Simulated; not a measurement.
# Ge2NaZn2, PBE: a self-consistent calculation at fixed positions

Program: an electronic-structure code (development build), plane waves with its own PAW datasets. The cell is a known structure type with other elements put in, then strained and with its atoms displaced. It was generated, and needn't be a real material.

## Input

Lengths are in Å, energies in eV and positions fractional. Keys for the starting density, mixing and convergence are left out.

```yaml
crystal:
  lattice:
    - [0.07746, 4.207846, -0.002431]
    - [4.07518, 0.07746, 0.034262]
    - [2.03217, 2.145786, -5.654248]
  atoms:
    - { symbol: Ge, position: [0.400167, 0.369649, 0.215494] }
    - { symbol: Ge, position: [0.614631, 0.602816, 0.7774] }
    - { symbol: Na, position: [0.03465, 0.979995, 0.00429] }
    - { symbol: Zn, position: [0.78253, 0.233842, 0.486311] }
    - { symbol: Zn, position: [0.256984, 0.775995, 0.499674] }
kpoints:
  mp_grid: { grid: [5, 5, 3], shift: [0.5, 0.0, 0.0] }
magnetization:
  spin_polarized: false
scf:
  occupations: { method: fermi_dirac }
  lower_state_search: "off"
hamiltonian:
  pseudopotentials: { kind: paw }
  xc: pbe
basis:
  ecutwfc: 420
```

## Result

- Free energy: -16714.7332 eV per cell, -3342.9466 eV per atom (its zero depends on the PAW datasets)
- Energy extrapolated to zero smearing: -16714.7129 eV per cell
- Valence electrons: 61
- k-points at the start of the run: 38
- Spin: not polarised

Electrons near each atom are the smooth valence density's integral over a sphere (radii in Å: Ge 1.40, Na 1.40, Zn 1.40). The spheres may overlap, only waves up to 11 Å⁻¹ are summed, and the values aren't ionic charges.

| Atom | Electrons |
|---|---|
| Ge 1 | 12.99 |
| Ge 2 | 12.96 |
| Na 3 | 8.29 |
| Zn 4 | 11.27 |
| Zn 5 | 11.27 |

Long-wave Fourier components of the smooth valence density, as its integral over the cell times exp(-iG·r), in electrons:

| h k l | d, Å | Re | Im |
|---|---|---|---|
| 0 0 1 | 5.670 | -8.50 | -1.05 |
| 1 0 1 | 3.945 | -10.5 | -1.31 |
| 1 0 0 | 3.941 | -8.63 | -0.98 |
| 0 1 0 | 3.853 | -6.52 | -0.57 |
| 0 1 1 | 3.813 | -13.4 | -1.21 |
| 1 1 1 | 2.982 | 9.13 | 2.27 |
| 1 -1 0 | 2.873 | 8.71 | -3.19 |
| 0 0 2 | 2.835 | 5.22 | 0.30 |
| 1 0 2 | 2.813 | 15.3 | -1.74 |
| 1 0 -1 | 2.809 | 13.0 | -1.49 |
| 0 1 -1 | 2.793 | 14.4 | 1.70 |
| 0 1 2 | 2.748 | 17.7 | 1.71 |
| 1 1 0 | 2.651 | 24.6 | -2.88 |
| 1 1 2 | 2.628 | 25.5 | -1.62 |

This state isn't known to be the ground state.
